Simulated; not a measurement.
# S, r2SCAN: a self-consistent calculation at fixed positions

Program: an electronic-structure code (development build), plane waves with its own PAW datasets. The cell is a known structure type with other elements put in, then strained and with its atoms displaced. It was generated, and needn't be a real material.

## Input

Lengths are in Å, energies in eV and positions fractional. Keys for the starting density, mixing and convergence are left out.

```yaml
crystal:
  lattice:
    - [-1.792065, 1.819888, 1.485127]
    - [1.758724, -1.886112, 1.525065]
    - [1.780525, 1.874573, -1.56556]
  atoms:
    - { symbol: S, position: [0.998003, 0.953265, 0.958666] }
kpoints:
  mp_grid: { grid: [8, 8, 7], shift: [0.0, 0.5, 0.5] }
magnetization:
  spin_polarized: false
scf:
  occupations: { method: fermi_dirac }
  lower_state_search: "off"
hamiltonian:
  pseudopotentials: { kind: paw }
  xc: r2scan
basis:
  ecutwfc: 500
```

## Result

- Free energy: -904.3640 eV per cell, -904.3640 eV per atom (its zero depends on the PAW datasets)
- Energy extrapolated to zero smearing: -904.3481 eV per cell
- Valence electrons: 6
- k-points at the start of the run: 224
- Spin: not polarised

Electrons near each atom are the smooth valence density's integral over a sphere (radii in Å: S 1.32). The spheres may overlap, only waves up to 11 Å⁻¹ are summed, and the values aren't ionic charges.

| Atom | Electrons |
|---|---|
| S 1 | 4.81 |

Long-wave Fourier components of the smooth valence density, as its integral over the cell times exp(-iG·r), in electrons:

| h k l | d, Å | Re | Im |
|---|---|---|---|
| 1 -1 0 | 2.564 | 1.69 | -0.49 |
| 0 0 1 | 2.546 | 1.67 | 0.45 |
| 0 1 -1 | 2.383 | 1.45 | 0.05 |
| 1 0 -1 | 2.318 | 1.29 | -0.33 |
| 1 0 0 | 2.283 | 1.30 | 0.02 |
| 0 1 0 | 2.266 | 1.20 | 0.36 |
| 1 -1 1 | 1.846 | 0.47 | -0.01 |
| 1 -1 -1 | 1.769 | 0.28 | -0.17 |
| 1 1 -1 | 1.504 | 0.02 | 0.00 |
| 0 1 -2 | 1.465 | -0.03 | 0.01 |
| 1 -2 1 | 1.458 | -0.03 | 0.01 |
| 1 0 -2 | 1.430 | -0.06 | 0.04 |
| 2 -1 0 | 1.424 | -0.04 | 0.01 |
| 2 -1 -1 | 1.413 | -0.05 | 0.03 |

This state isn't known to be the ground state.
